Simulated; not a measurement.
# W4Te8, r2SCAN: a self-consistent calculation at fixed positions

Program: an electronic-structure code (development build), plane waves with its own PAW datasets. The cell is strained, with displaced atoms. It was generated, and needn't be a real material.

## Input

Lengths are in Å, energies in eV and positions fractional. Keys for the starting density, mixing and convergence are left out.

```yaml
crystal:
  lattice:
    - [6.299072, -0.055104, -0.027324]
    - [-0.030666, 3.625189, -0.000669]
    - [-0.061199, -0.002692, 14.629837]
  atoms:
    - { symbol: W, position: [0.520187, 0.012527, 0.998597] }
    - { symbol: W, position: [0.457458, 0.525916, 0.489143] }
    - { symbol: W, position: [0.871505, 0.545876, 0.994747] }
    - { symbol: W, position: [0.093672, 0.981001, 0.483229] }
    - { symbol: Te, position: [0.321, 0.44197, 0.090328] }
    - { symbol: Te, position: [0.73043, 0.994006, 0.599295] }
    - { symbol: Te, position: [0.392698, 0.036401, 0.3327] }
    - { symbol: Te, position: [0.657541, 0.51665, 0.847216] }
    - { symbol: Te, position: [0.843078, 0.475224, 0.394905] }
    - { symbol: Te, position: [0.138441, 0.98403, 0.87595] }
    - { symbol: Te, position: [0.822154, 0.97562, 0.127422] }
    - { symbol: Te, position: [0.232836, 0.468912, 0.637432] }
kpoints:
  mp_grid: { grid: [3, 5, 2], shift: [0.0, 0.5, 0.0] }
magnetization:
  spin_polarized: false
scf:
  occupations: { method: fermi_dirac }
  lower_state_search: "off"
hamiltonian:
  pseudopotentials: { kind: paw }
  xc: r2scan
basis:
  ecutwfc: 500
```

## Result

- Free energy: -97545.5150 eV per cell, -8128.7929 eV per atom (its zero depends on the PAW datasets)
- Energy extrapolated to zero smearing: -97545.4329 eV per cell
- Valence electrons: 184
- k-points at the start of the run: 16
- Spin: not polarised

Electrons near each atom are the smooth valence density's integral over a sphere (radii in Å: W 1.40, Te 1.40). The spheres may overlap, only waves up to 11 Å⁻¹ are summed, and the values aren't ionic charges.

| Atom | Electrons |
|---|---|
| W 1 | 12.51 |
| W 2 | 12.27 |
| W 3 | 12.47 |
| W 4 | 12.24 |
| Te 5 | 14.32 |
| Te 6 | 14.09 |
| Te 7 | 14.06 |
| Te 8 | 14.18 |
| Te 9 | 14.23 |
| Te 10 | 14.05 |
| Te 11 | 14.30 |
| Te 12 | 14.13 |

Long-wave Fourier components of the smooth valence density, as the integral over the cell of the density times exp(-iG·r), in electrons:

| h k l | d, Å | Re | Im |
|---|---|---|---|
| 0 0 1 | 14.629 | 1.29 | 0.23 |
| 0 0 2 | 7.315 | 48.6 | 4.31 |
| 1 0 0 | 6.298 | -7.10 | 4.19 |
| 1 0 -1 | 5.803 | -2.01 | 6.07 |
| 1 0 1 | 5.767 | -0.09 | 13.2 |
| 0 0 3 | 4.877 | 0.97 | -5.59 |
| 1 0 -2 | 4.793 | 3.30 | 3.87 |
| 1 0 2 | 4.753 | -0.82 | 4.35 |
| 1 0 -3 | 3.872 | -10.8 | -2.05 |
| 1 0 3 | 3.840 | -7.52 | -5.11 |
| 0 0 4 | 3.657 | -36.8 | -14.5 |
| 0 1 0 | 3.625 | 1.03 | -1.50 |
| 0 1 -1 | 3.519 | 6.21 | 10.4 |
| 0 1 1 | 3.518 | -2.13 | -5.97 |

This state isn't known to be the ground state.
